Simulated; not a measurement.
# Bi4, PBE with spin-orbit coupling: a self-consistent calculation at fixed positions

Program: an electronic-structure code (development build), plane waves with its own PAW datasets. The cell is strained, with displaced atoms. It was generated, and needn't be a real material.

## Input

Lengths are in Å, energies in eV and positions fractional. Keys for the starting density, mixing and convergence are left out.

```yaml
crystal:
  lattice:
    - [4.714524, 2.421761, -4.078262]
    - [-2.514008, 4.03962, 0.090081]
    - [2.157259, 1.230894, 3.861246]
  atoms:
    - { symbol: Bi, position: [0.204332, 0.50155, 0.943156] }
    - { symbol: Bi, position: [0.758476, 0.994159, 0.448655] }
    - { symbol: Bi, position: [0.225291, 0.982333, 0.54514] }
    - { symbol: Bi, position: [0.720052, 0.487709, 0.004527] }
kpoints:
  mp_grid: { grid: [3, 4, 4], shift: [0.5, 0.0, 0.0] }
magnetization:
  noncollinear: true
  spin_orbit: true
scf:
  occupations: { method: fermi_dirac }
hamiltonian:
  pseudopotentials: { kind: paw_fr }
  xc: pbe
basis:
  ecutwfc: 420
```

## Result

- Free energy: -49753.5042 eV per cell, -12438.3760 eV per atom (its zero depends on the PAW datasets)
- Energy extrapolated to zero smearing: -49753.4781 eV per cell
- Valence electrons: 60
- k-points at the start of the run: 26
- Spin: spinor wavefunctions, with every site's spin moment under 0.01 μB

Electrons near each atom are the smooth valence density's integral over a sphere (radii in Å: Bi 1.40). The spheres may overlap, only waves up to 11 Å⁻¹ are summed, and the values aren't ionic charges.

| Atom | Electrons |
|---|---|
| Bi 1 | 12.86 |
| Bi 2 | 12.83 |
| Bi 3 | 12.86 |
| Bi 4 | 12.83 |

Long-wave Fourier components of the smooth valence density, as its integral over the cell times exp(-iG·r), in electrons:

| h k l | d, Å | Re | Im |
|---|---|---|---|
| 1 0 0 | 6.644 | 3.92 | 0.44 |
| 0 1 0 | 4.745 | -0.05 | 0.90 |
| 0 0 1 | 4.574 | 0.32 | 3.13 |
| 1 -1 0 | 4.010 | -0.48 | -0.42 |
| 1 0 -1 | 3.927 | -10.8 | -0.46 |
| 1 1 0 | 3.727 | 2.60 | 0.31 |
| 1 0 1 | 3.626 | 7.91 | 2.04 |
| 2 0 0 | 3.322 | -32.5 | -9.70 |
| 0 1 -1 | 3.312 | -33.2 | 1.31 |
| 0 1 1 | 3.275 | -33.3 | -4.91 |
| 1 -1 -1 | 3.080 | -4.26 | 0.32 |
| 1 1 -1 | 2.973 | -3.80 | -0.39 |
| 1 -1 1 | 2.955 | -0.46 | -1.57 |
| 2 -1 0 | 2.826 | -1.34 | 5.82 |

This state isn't known to be the ground state.
